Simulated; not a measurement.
# Cl7KAs4, r2SCAN: a self-consistent calculation at fixed positions

Program: an electronic-structure code (development build), plane waves with its own PAW datasets. The cell is disordered. It was generated, and needn't be a real material.

## Input

Lengths are in Å, energies in eV and positions fractional. Keys for the starting density, mixing and convergence are left out.

```yaml
crystal:
  lattice:
    - [8.298185, 0.228595, 0.004508]
    - [-0.458172, 7.18946, -0.608194]
    - [0.597881, -0.007212, 6.044272]
  atoms:
    - { symbol: Cl, position: [0.388496, 0.04751, 0.692798] }
    - { symbol: Cl, position: [0.483897, 0.368101, 0.161709] }
    - { symbol: Cl, position: [0.368688, 0.435599, 0.649529] }
    - { symbol: Cl, position: [0.951002, 0.422781, 0.722503] }
    - { symbol: Cl, position: [0.70032, 0.153329, 0.84521] }
    - { symbol: Cl, position: [0.127232, 0.865556, 0.478761] }
    - { symbol: K, position: [0.70476, 0.732171, 0.463087] }
    - { symbol: Cl, position: [0.438172, 0.884884, 0.089965] }
    - { symbol: As, position: [0.947201, 0.851341, 0.938576] }
    - { symbol: As, position: [0.804117, 0.229836, 0.311515] }
    - { symbol: As, position: [0.188383, 0.575894, 0.082857] }
    - { symbol: As, position: [0.168828, 0.155448, 0.152177] }
kpoints:
  mp_grid: { grid: [2, 3, 3], shift: [0.0, 0.5, 0.0] }
magnetization:
  spin_polarized: false
scf:
  occupations: { method: fermi_dirac }
  lower_state_search: "off"
hamiltonian:
  pseudopotentials: { kind: paw }
  xc: r2scan
basis:
  ecutwfc: 500
```

## Result

- Free energy: -28582.9803 eV per cell, -2381.9150 eV per atom (its zero depends on the PAW datasets)
- Energy extrapolated to zero smearing: -28582.7899 eV per cell
- Valence electrons: 118
- k-points at the start of the run: 10
- Spin: not polarised

Electrons near each atom are the smooth valence density's integral over a sphere (radii in Å: Cl 1.28, K 1.40, As 1.40). The spheres may overlap, only waves up to 11 Å⁻¹ are summed, and the values aren't ionic charges.

| Atom | Electrons |
|---|---|
| Cl 1 | 5.99 |
| Cl 2 | 6.06 |
| Cl 3 | 6.00 |
| Cl 4 | 6.06 |
| Cl 5 | 6.00 |
| Cl 6 | 6.03 |
| K 7 | 7.78 |
| Cl 8 | 6.04 |
| As 9 | 13.39 |
| As 10 | 13.34 |
| As 11 | 13.27 |
| As 12 | 13.31 |

Long-wave Fourier components of the smooth valence density, as its integral over the cell times exp(-iG·r), in electrons:

| h k l | d, Å | Re | Im |
|---|---|---|---|
| 1 0 0 | 8.258 | 14.6 | -8.21 |
| 0 1 0 | 7.197 | 7.33 | -8.05 |
| 0 0 1 | 6.021 | 18.0 | -14.1 |
| 1 -1 0 | 5.500 | -1.31 | -0.38 |
| 1 1 0 | 5.354 | 7.93 | 11.3 |
| 1 0 1 | 5.104 | 4.59 | -17.9 |
| 0 1 -1 | 4.832 | 13.9 | 2.76 |
| 1 0 -1 | 4.657 | 14.8 | -12.3 |
| 0 1 1 | 4.430 | -7.63 | 3.37 |
| 1 -1 1 | 4.356 | 9.13 | 0.81 |
| 2 0 0 | 4.129 | -10.7 | 2.30 |
| 1 1 -1 | 4.007 | 10.7 | 26.0 |
| 1 1 1 | 3.994 | -9.92 | 6.46 |
| 1 -1 -1 | 3.819 | -7.01 | 2.85 |

This state isn't known to be the ground state.
